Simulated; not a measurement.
# F6KVCs2, PBE: a self-consistent calculation at fixed positions

Program: an electronic-structure code (development build), plane waves with its own PAW datasets. The cell matches entry 1534152 of the Crystallography Open Database, at 0.986 times its volume per atom.

## Input

Lengths are in Å, energies in eV and positions fractional. Keys for the starting density, mixing and convergence are left out.

```yaml
crystal:
  lattice:
    - [0.0, 4.502975, 4.502975]
    - [4.502975, 0.0, 4.502975]
    - [4.502975, 4.502975, 0.0]
  symmetry: { detect: false, time_reversal: true }
  atoms:
    - { symbol: F, position: [0.785, 0.215, 0.215] }
    - { symbol: F, position: [0.215, 0.785, 0.215] }
    - { symbol: F, position: [0.215, 0.785, 0.785] }
    - { symbol: F, position: [0.785, 0.215, 0.785] }
    - { symbol: F, position: [0.215, 0.215, 0.785] }
    - { symbol: F, position: [0.785, 0.785, 0.215] }
    - { symbol: K, position: [0.5, 0.5, 0.5] }
    - { symbol: V, position: [0.0, 0.0, 0.0], spin: 2.0 }
    - { symbol: Cs, position: [0.25, 0.25, 0.25] }
    - { symbol: Cs, position: [0.75, 0.75, 0.75] }
kpoints:
  mp_grid: { grid: [4, 4, 4], shift: [0.0, 0.0, 0.0] }
magnetization:
  spin_polarized: true
  magnetic_field: -32.43
scf:
  occupations: { method: cold, width: 0.0143 }
  lower_state_search: standard
hamiltonian:
  pseudopotentials: { kind: paw }
  xc: pbe
basis:
  ecutwfc: 420
```

## Result

- Free energy: -20654.1598 eV per cell, -2065.4160 eV per atom (its zero depends on the PAW datasets)
- Energy extrapolated to zero smearing: -20654.1598 eV per cell
- Valence electrons: 82
- k-points at the start of the run: 36
- Spin: collinear
- Total spin moment of the cell: about -2.0 μB

Electrons near each atom are the smooth valence density's integral over a sphere (radii in Å: F 0.96, K 1.40, V 1.40, Cs 1.40). The spheres may overlap, only waves up to 11 Å⁻¹ are summed, and the values aren't ionic charges. The spin moments are the program's own, from other spheres that don't overlap.

| Atom | Electrons | Spin moment, μB |
|---|---|---|
| F 1 | 6.72 | -0.01 |
| F 2 | 6.72 | -0.01 |
| F 3 | 6.72 | -0.01 |
| F 4 | 6.72 | -0.01 |
| F 5 | 6.72 | -0.01 |
| F 6 | 6.72 | -0.01 |
| K 7 | 7.90 | 0.00 |
| V 8 | 13.04 | -1.49 |
| Cs 9 | 6.70 | 0.00 |
| Cs 10 | 6.70 | 0.00 |

Long-wave Fourier components of the smooth valence density, as its integral over the cell times exp(-iG·r), in electrons:

| h k l | d, Å | Re | Im |
|---|---|---|---|
| 0 0 1 | 5.200 | 12.2 | 0.00 |
| 0 1 0 | 5.200 | 12.2 | 0.00 |
| 1 0 0 | 5.200 | 12.2 | 0.00 |
| 1 1 1 | 5.200 | 12.2 | 0.00 |
| 0 1 1 | 4.503 | 20.2 | 0.00 |
| 1 0 1 | 4.503 | 20.2 | 0.00 |
| 1 1 0 | 4.503 | 20.2 | 0.00 |
| 1 2 1 | 3.184 | 11.3 | 0.00 |
| 2 1 1 | 3.184 | 11.3 | 0.00 |
| 0 1 -1 | 3.184 | 11.4 | 0.00 |
| 1 0 -1 | 3.184 | 11.4 | 0.00 |
| 1 1 2 | 3.184 | 11.4 | 0.00 |
| 1 -1 0 | 3.184 | 11.3 | 0.00 |
| 0 1 2 | 2.715 | 1.26 | 0.00 |

This state isn't known to be the ground state.
